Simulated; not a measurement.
# Fe2, r2SCAN: a self-consistent calculation at fixed positions

Program: an electronic-structure code (development build), plane waves with its own PAW datasets. The cell is a known structure type with other elements put in, at an estimated volume. It was generated, and needn't be a real material.

## Input

Lengths are in Å, energies in eV and positions fractional. Keys for the starting density, mixing and convergence are left out.

```yaml
crystal:
  lattice:
    - [1.80839, 3.61678, 1.80839]
    - [1.80839, 0.0, 1.80839]
    - [-1.80839, 0.0, 1.80839]
  atoms:
    - { symbol: Fe, position: [0.0, 0.0, 0.0], spin: 4.0 }
    - { symbol: Fe, position: [0.5, 0.0, 0.5], spin: 4.0 }
kpoints:
  mp_grid: { grid: [5, 8, 7], shift: [0.5, 0.0, 0.0] }
magnetization:
  spin_polarized: true
scf:
  occupations: { method: fermi_dirac }
hamiltonian:
  pseudopotentials: { kind: paw }
  xc: r2scan
basis:
  ecutwfc: 500
```

## Result

- Free energy: -8971.6025 eV per cell, -4485.8012 eV per atom (its zero depends on the PAW datasets)
- Energy extrapolated to zero smearing: -8971.5768 eV per cell
- Valence electrons: 32
- k-points at the start of the run: 84
- Spin: collinear
- Total spin moment of the cell: about 5.6 μB

Electrons near each atom are the smooth valence density's integral over a sphere (radii in Å: Fe 1.40). The spheres may overlap, only waves up to 11 Å⁻¹ are summed, and the values aren't ionic charges. The spin moments are the program's own, from other spheres that don't overlap.

| Atom | Electrons | Spin moment, μB |
|---|---|---|
| Fe 1 | 15.93 | 2.90 |
| Fe 2 | 15.93 | 2.90 |

Long-wave Fourier components of the smooth valence density, as its integral over the cell times exp(-iG·r), in electrons:

| h k l | d, Å | Re | Im |
|---|---|---|---|
| 1 0 1 | 2.088 | 17.4 | 0.00 |
| 0 1 0 | 2.088 | 17.4 | 0.00 |
| 1 0 -1 | 2.088 | 17.4 | 0.00 |
| 2 1 0 | 2.088 | 17.4 | 0.00 |
| 1 1 1 | 1.808 | 15.0 | 0.00 |
| 1 1 -1 | 1.808 | 15.0 | 0.00 |
| 2 0 0 | 1.808 | 15.0 | 0.00 |
| 0 0 2 | 1.279 | 9.14 | 0.00 |
| 1 -1 1 | 1.279 | 9.15 | 0.00 |
| 1 -1 -1 | 1.279 | 9.15 | 0.00 |
| 2 2 0 | 1.279 | 9.15 | 0.00 |
| 3 1 1 | 1.279 | 9.15 | 0.00 |
| 3 1 -1 | 1.279 | 9.15 | 0.00 |
| 0 1 2 | 1.091 | 6.30 | 0.00 |

This state isn't known to be the ground state.
